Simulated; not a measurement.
# Ca3V2O8, r2SCAN: a self-consistent calculation at fixed positions

Program: an electronic-structure code (development build), plane waves with its own PAW datasets. The cell is strained, with displaced atoms. It was generated, and needn't be a real material.

## Input

Lengths are in Å, energies in eV and positions fractional. Keys for the starting density, mixing and convergence are left out.

```yaml
crystal:
  lattice:
    - [4.95960574, 2.69528035, -0.12441263]
    - [4.88302924, -2.55895746, 0.09342238]
    - [3.28159424, 0.29791701, -6.36159708]
  atoms:
    - { symbol: Ca, position: [0.99472229, 0.00040002, 0.00101643] }
    - { symbol: Ca, position: [0.77844903, 0.81637714, 0.58401871] }
    - { symbol: Ca, position: [0.2371525, 0.19388283, 0.39787306] }
    - { symbol: V, position: [0.6020552, 0.56796586, 0.21052259] }
    - { symbol: V, position: [0.39426408, 0.40676943, 0.77748094] }
    - { symbol: O, position: [0.72381795, 0.71718816, 0.28533013] }
    - { symbol: O, position: [0.22353574, 0.27169909, 0.71993651] }
    - { symbol: O, position: [0.68135942, 0.66249507, 0.97247885] }
    - { symbol: O, position: [0.31260849, 0.29459292, 0.05613922] }
    - { symbol: O, position: [0.78855247, 0.23633276, 0.67779342] }
    - { symbol: O, position: [0.76457029, 0.20638681, 0.29669342] }
    - { symbol: O, position: [0.22907094, 0.76113144, 0.31499415] }
    - { symbol: O, position: [0.25080206, 0.79837828, 0.69341112] }
kpoints:
  mp_grid: { grid: [4, 4, 3], shift: [0.0, 0.0, 0.5] }
magnetization:
  spin_polarized: false
scf:
  occupations: { method: fermi_dirac, width: 0.0252 }
  lower_state_search: "off"
hamiltonian:
  pseudopotentials: { kind: paw }
  xc: r2scan
basis:
  ecutwfc: 500
```

## Result

- Free energy: -15864.3378 eV per cell, -1220.3337 eV per atom (its zero depends on the PAW datasets)
- Energy extrapolated to zero smearing: -15864.3378 eV per cell
- Valence electrons: 104
- k-points at the start of the run: 26
- Spin: not polarised

Electrons near each atom are the smooth valence density's integral over a sphere (radii in Å: Ca 1.40, V 1.40, O 0.95). The spheres may overlap, only waves up to 11 Å⁻¹ are summed, and the values aren't ionic charges.

| Atom | Electrons |
|---|---|
| Ca 1 | 8.46 |
| Ca 2 | 8.42 |
| Ca 3 | 8.51 |
| V 4 | 16.33 |
| V 5 | 14.12 |
| O 6 | 5.83 |
| O 7 | 5.75 |
| O 8 | 5.96 |
| O 9 | 5.68 |
| O 10 | 5.70 |
| O 11 | 5.86 |
| O 12 | 5.80 |
| O 13 | 5.71 |

Long-wave Fourier components of the smooth valence density, as its integral over the cell times exp(-iG·r), in electrons:

| h k l | d, Å | Re | Im |
|---|---|---|---|
| 0 0 1 | 6.335 | -0.59 | -1.96 |
| 1 1 1 | 4.765 | -11.5 | -2.27 |
| 0 1 0 | 4.517 | -7.15 | -2.26 |
| 1 0 0 | 4.469 | -8.79 | -0.25 |
| 1 1 0 | 4.366 | 6.27 | -2.45 |
| 1 0 1 | 4.326 | 9.66 | 2.75 |
| 0 1 1 | 4.011 | 3.76 | 0.31 |
| 1 1 2 | 3.420 | -14.2 | -0.30 |
| 0 1 -1 | 3.416 | -14.7 | -1.74 |
| 1 0 -1 | 3.219 | -13.8 | -1.69 |
| 0 0 2 | 3.168 | -19.3 | -2.58 |
| 1 0 2 | 3.062 | 21.6 | 2.74 |
| 1 1 -1 | 3.006 | 18.9 | -0.81 |
| 0 1 2 | 2.827 | 18.3 | 3.23 |

This state isn't known to be the ground state.
